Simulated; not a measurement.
# Ru2LiO6Ag3, PBE: a self-consistent calculation at fixed positions

Program: an electronic-structure code (development build), plane waves with its own PAW datasets. The cell matches entry 7700109 of the Crystallography Open Database, at 0.979 times its volume per atom.

## Input

Lengths are in Å, energies in eV and positions fractional. Keys for the starting density, mixing and convergence are left out.

```yaml
crystal:
  lattice:
    - [2.594827, 4.486465, 0.0]
    - [2.594827, -4.486465, 0.0]
    - [1.755618, 0.0, -6.239133]
  atoms:
    - { symbol: Ru, position: [0.3337, 0.6663, 0.0] }
    - { symbol: Ru, position: [0.6663, 0.3337, 0.0] }
    - { symbol: Li, position: [0.0, 0.0, 0.0] }
    - { symbol: O, position: [0.39, 0.39, 0.848] }
    - { symbol: O, position: [0.61, 0.61, 0.152] }
    - { symbol: O, position: [0.7214, 0.0746, 0.836] }
    - { symbol: O, position: [0.9254, 0.2786, 0.164] }
    - { symbol: O, position: [0.2786, 0.9254, 0.164] }
    - { symbol: O, position: [0.0746, 0.7214, 0.836] }
    - { symbol: Ag, position: [0.8234, 0.1766, 0.5] }
    - { symbol: Ag, position: [0.1766, 0.8234, 0.5] }
    - { symbol: Ag, position: [0.5, 0.5, 0.5] }
kpoints:
  mp_grid: { grid: [4, 4, 3], shift: [0.5, 0.5, 0.5] }
magnetization:
  spin_polarized: false
scf:
  occupations: { method: fermi_dirac }
  lower_state_search: "off"
hamiltonian:
  pseudopotentials: { kind: paw }
  xc: pbe
basis:
  ecutwfc: 420
```

## Result

- Free energy: -38132.3570 eV per cell, -3177.6964 eV per atom (its zero depends on the PAW datasets)
- Energy extrapolated to zero smearing: -38132.1844 eV per cell
- Valence electrons: 128
- k-points at the start of the run: 16
- Spin: not polarised

Electrons near each atom are the smooth valence density's integral over a sphere (radii in Å: Ru 1.40, Li 1.40, O 0.95, Ag 1.40). The spheres may overlap, only waves up to 11 Å⁻¹ are summed, and the values aren't ionic charges.

| Atom | Electrons |
|---|---|
| Ru 1 | 15.91 |
| Ru 2 | 15.91 |
| Li 3 | 3.73 |
| O 4 | 5.72 |
| O 5 | 5.72 |
| O 6 | 5.71 |
| O 7 | 5.71 |
| O 8 | 5.71 |
| O 9 | 5.71 |
| Ag 10 | 18.12 |
| Ag 11 | 18.12 |
| Ag 12 | 18.04 |

Long-wave Fourier components of the smooth valence density, as the integral over the cell of the density times exp(-iG·r), in electrons:

| h k l | d, Å | Re | Im |
|---|---|---|---|
| 0 0 1 | 6.239 | -2.74 | 0.00 |
| 1 -1 0 | 4.487 | -15.4 | 0.00 |
| 0 1 0 | 4.365 | -12.2 | 0.00 |
| 1 0 0 | 4.365 | -12.2 | 0.00 |
| 0 1 1 | 4.056 | -8.02 | 0.00 |
| 1 0 1 | 4.056 | -8.02 | 0.00 |
| 1 -1 1 | 3.643 | -6.27 | 0.00 |
| 1 -1 -1 | 3.643 | -6.27 | 0.00 |
| 0 1 -1 | 3.235 | -8.01 | 0.00 |
| 1 0 -1 | 3.235 | -8.01 | 0.00 |
| 0 0 2 | 3.120 | 48.9 | 0.00 |
| 0 1 2 | 2.881 | -8.26 | 0.00 |
| 1 0 2 | 2.881 | -8.26 | 0.00 |
| 1 1 1 | 2.572 | -31.3 | 0.00 |

This state isn't known to be the ground state.
